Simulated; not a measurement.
# B2Ag, a composed functional: a self-consistent calculation at fixed positions

Program: an electronic-structure code (development build), plane waves with its own PAW datasets. The cell is a known structure type with other elements put in, at an estimated volume. It was generated, and needn't be a real material.

## Input

Lengths are in Å, energies in eV and positions fractional. Keys for the starting density, mixing and convergence are left out.

```yaml
crystal:
  lattice:
    - [3.065986, 0.0, 0.0]
    - [-1.532993, 2.655222, 0.0]
    - [0.0, 0.0, 3.563123]
  atoms:
    - { symbol: B, position: [0.3333, 0.6667, 0.5] }
    - { symbol: B, position: [0.6666, 0.3333, 0.5] }
    - { symbol: Ag, position: [0.0, 0.0, 0.0] }
kpoints:
  mp_grid: { grid: [7, 7, 5], shift: [0.0, 0.0, 0.0] }
magnetization:
  spin_polarized: false
scf:
  occupations: { method: fermi_dirac }
  lower_state_search: "off"
hamiltonian:
  pseudopotentials: { kind: paw }
  xc: { exchange: b88, correlation: pbe }
basis:
  ecutwfc: 420
```

## Result

- Free energy: -7919.8836 eV per cell, -2639.9612 eV per atom (its zero depends on the PAW datasets)
- Energy extrapolated to zero smearing: -7919.8643 eV per cell
- Valence electrons: 25
- k-points at the start of the run: 48
- Spin: not polarised

Electrons near each atom are the smooth valence density's integral over a sphere (radii in Å: B 1.15, Ag 1.40). The spheres may overlap, only waves up to 11 Å⁻¹ are summed, and the values aren't ionic charges.

| Atom | Electrons |
|---|---|
| B 1 | 3.18 |
| B 2 | 3.18 |
| Ag 3 | 18.29 |

Long-wave Fourier components of the smooth valence density, as its integral over the cell times exp(-iG·r), in electrons:

| h k l | d, Å | Re | Im |
|---|---|---|---|
| 0 0 1 | 3.563 | 10.5 | 0.00 |
| 0 1 0 | 2.655 | 10.3 | 0.00 |
| 1 0 0 | 2.655 | 10.3 | 0.00 |
| 1 -1 0 | 2.655 | 10.3 | 0.00 |
| 0 1 1 | 2.129 | 9.73 | 0.00 |
| 0 1 -1 | 2.129 | 9.73 | 0.00 |
| 1 0 1 | 2.129 | 9.73 | 0.00 |
| 1 0 -1 | 2.129 | 9.73 | 0.00 |
| 1 -1 1 | 2.129 | 9.73 | 0.00 |
| 1 -1 -1 | 2.129 | 9.73 | 0.00 |
| 0 0 2 | 1.782 | 7.85 | 0.00 |
| 1 1 0 | 1.533 | 5.29 | 0.00 |
| 1 -2 0 | 1.533 | 5.29 | 0.00 |
| 2 -1 0 | 1.533 | 5.29 | 0.00 |

This state isn't known to be the ground state.
